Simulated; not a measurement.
# O8Rb4Li2Co2, a composed functional: a self-consistent calculation at fixed positions

Program: an electronic-structure code (development build), plane waves with its own PAW datasets. The cell is a known structure type with other elements put in, at an estimated volume. It was generated, and needn't be a real material.

## Input

Lengths are in Å, energies in eV and positions fractional. Keys for the starting density, mixing and convergence are left out.

```yaml
crystal:
  lattice:
    - [5.78843302, 0.0, 0.0]
    - [2.89421651, -5.76037197, 0.0]
    - [0.0, 0.0, -7.81079091]
  atoms:
    - { symbol: O, position: [0.1191, 0.2896, 0.7183] }
    - { symbol: O, position: [0.8809, 0.7104, 0.2183] }
    - { symbol: O, position: [0.5913, 0.2896, 0.7183] }
    - { symbol: O, position: [0.4087, 0.7104, 0.2183] }
    - { symbol: Rb, position: [0.395, 0.21, 0.0512] }
    - { symbol: Rb, position: [0.605, 0.79, 0.5512] }
    - { symbol: O, position: [0.366, 0.268, 0.4113] }
    - { symbol: O, position: [0.634, 0.732, 0.9113] }
    - { symbol: Li, position: [0.8011, 0.3978, 0.8284] }
    - { symbol: Li, position: [0.1989, 0.6022, 0.3284] }
    - { symbol: O, position: [0.165, 0.67, 0.5764] }
    - { symbol: O, position: [0.835, 0.33, 0.0764] }
    - { symbol: Rb, position: [0.9383, 0.1234, 0.4068] }
    - { symbol: Rb, position: [0.0617, 0.8766, 0.9068] }
    - { symbol: Co, position: [0.3095, 0.381, 0.6106] }
    - { symbol: Co, position: [0.6905, 0.619, 0.1106] }
kpoints:
  mp_grid: { grid: [4, 3, 3], shift: [0.5, 0.0, 0.0] }
magnetization:
  spin_polarized: false
scf:
  occupations: { method: methfessel_paxton, width: 0.0379 }
  lower_state_search: "off"
hamiltonian:
  pseudopotentials: { kind: paw }
  xc: { exchange: { b88: 0.2, rpbe: 0.8 }, correlation: lda }
basis:
  ecutwfc: 420
```

## Result

- Free energy: -28626.3081 eV per cell, -1789.1443 eV per atom (its zero depends on the PAW datasets)
- Energy extrapolated to zero smearing: -28626.3081 eV per cell
- Valence electrons: 124
- k-points at the start of the run: 12
- Spin: not polarised

Electrons near each atom are the smooth valence density's integral over a sphere (radii in Å: O 0.95, Rb 1.40, Li 1.40, Co 1.39). The spheres may overlap, only waves up to 11 Å⁻¹ are summed, and the values aren't ionic charges.

| Atom | Electrons |
|---|---|
| O 1 | 5.70 |
| O 2 | 5.70 |
| O 3 | 5.70 |
| O 4 | 5.70 |
| Rb 5 | 7.50 |
| Rb 6 | 7.50 |
| O 7 | 5.70 |
| O 8 | 5.70 |
| Li 9 | 3.91 |
| Li 10 | 3.91 |
| O 11 | 5.71 |
| O 12 | 5.71 |
| Rb 13 | 7.50 |
| Rb 14 | 7.50 |
| Co 15 | 19.21 |
| Co 16 | 19.21 |

Long-wave Fourier components of the smooth valence density, as its integral over the cell times exp(-iG·r), in electrons:

| h k l | d, Å | Re | Im |
|---|---|---|---|
| 0 1 0 | 5.760 | -25.2 | 0.00 |
| 1 0 0 | 5.172 | -10.6 | 0.00 |
| 1 1 0 | 5.172 | -10.6 | 0.00 |
| 0 1 1 | 4.636 | 17.0 | 14.6 |
| 0 1 -1 | 4.636 | -17.0 | 14.6 |
| 1 0 1 | 4.312 | 14.8 | 26.9 |
| 1 0 -1 | 4.312 | -14.8 | 26.9 |
| 1 1 1 | 4.312 | -14.8 | -26.9 |
| 1 1 -1 | 4.312 | 14.8 | -26.9 |
| 0 0 2 | 3.905 | 7.01 | -27.1 |
| 0 1 2 | 3.232 | 4.03 | 25.1 |
| 0 1 -2 | 3.232 | 4.03 | -25.1 |
| 1 2 0 | 3.200 | 26.6 | 0.00 |
| 1 -1 0 | 3.200 | 26.6 | 0.00 |

This state isn't known to be the ground state.
